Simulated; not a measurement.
# O6Sr6Si2P2, PBE: a self-consistent calculation at fixed positions

Program: an electronic-structure code (development build), plane waves with its own PAW datasets. The cell is a known structure type with other elements put in, at an estimated volume. It was generated, and needn't be a real material.

## Input

Lengths are in Å, energies in eV and positions fractional. Keys for the starting density, mixing and convergence are left out.

```yaml
crystal:
  lattice:
    - [5.384936, 0.0, 0.0]
    - [-2.692468, 4.663494, 0.0]
    - [0.0, 0.0, 13.010268]
  atoms:
    - { symbol: O, position: [0.51558, 0.03116, 0.25] }
    - { symbol: O, position: [0.48442, 0.51558, 0.75] }
    - { symbol: O, position: [0.96884, 0.48442, 0.25] }
    - { symbol: O, position: [0.48442, 0.96884, 0.75] }
    - { symbol: O, position: [0.51558, 0.48442, 0.25] }
    - { symbol: O, position: [0.03116, 0.51558, 0.75] }
    - { symbol: Sr, position: [0.0, 0.0, 0.25] }
    - { symbol: Sr, position: [0.0, 0.0, 0.75] }
    - { symbol: Sr, position: [0.3333, 0.6667, 0.10001] }
    - { symbol: Sr, position: [0.6666, 0.3333, 0.60001] }
    - { symbol: Sr, position: [0.3333, 0.6667, 0.39999] }
    - { symbol: Sr, position: [0.6667, 0.3334, 0.89999] }
    - { symbol: Si, position: [0.3333, 0.6667, 0.75] }
    - { symbol: Si, position: [0.6666, 0.3333, 0.25] }
    - { symbol: P, position: [0.0, 0.0, 0.0] }
    - { symbol: P, position: [0.0, 0.0, 0.5] }
kpoints:
  mp_grid: { grid: [4, 4, 2], shift: [0.0, 0.0, 0.5] }
magnetization:
  spin_polarized: false
scf:
  occupations: { method: fermi_dirac, width: 0.0228 }
  lower_state_search: "off"
hamiltonian:
  pseudopotentials: { kind: paw }
  xc: pbe
basis:
  ecutwfc: 420
```

## Result

- Free energy: -27464.3467 eV per cell, -1716.5217 eV per atom (its zero depends on the PAW datasets)
- Energy extrapolated to zero smearing: -27464.3394 eV per cell
- Valence electrons: 114
- k-points at the start of the run: 16
- Spin: not polarised

Electrons near each atom are the smooth valence density's integral over a sphere (radii in Å: O 0.95, Sr 1.40, Si 1.40, P 1.39). The spheres may overlap, only waves up to 11 Å⁻¹ are summed, and the values aren't ionic charges.

| Atom | Electrons |
|---|---|
| O 1 | 6.01 |
| O 2 | 6.01 |
| O 3 | 6.01 |
| O 4 | 6.01 |
| O 5 | 6.01 |
| O 6 | 6.01 |
| Sr 7 | 8.06 |
| Sr 8 | 8.06 |
| Sr 9 | 8.03 |
| Sr 10 | 8.03 |
| Sr 11 | 8.03 |
| Sr 12 | 8.03 |
| Si 13 | 9.83 |
| Si 14 | 9.83 |
| P 15 | 4.28 |
| P 16 | 4.28 |

Long-wave Fourier components of the smooth valence density, as its integral over the cell times exp(-iG·r), in electrons:

| h k l | d, Å | Re | Im |
|---|---|---|---|
| 0 0 2 | 6.505 | -37.6 | 0.00 |
| 0 1 0 | 4.663 | -6.13 | 0.00 |
| 1 0 0 | 4.663 | -6.13 | 0.00 |
| 1 -1 0 | 4.663 | -6.13 | -0.01 |
| 0 1 1 | 4.390 | 5.59 | 0.00 |
| 0 1 -1 | 4.390 | -5.60 | 0.00 |
| 1 0 1 | 4.390 | -5.59 | 0.00 |
| 1 0 -1 | 4.390 | 5.60 | 0.00 |
| 1 -1 1 | 4.390 | 5.59 | 0.00 |
| 1 -1 -1 | 4.390 | -5.59 | 0.00 |
| 0 1 2 | 3.790 | 2.26 | 0.00 |
| 0 1 -2 | 3.790 | 2.27 | 0.00 |
| 1 0 2 | 3.790 | 2.26 | 0.00 |
| 1 0 -2 | 3.790 | 2.27 | 0.00 |

This state isn't known to be the ground state.
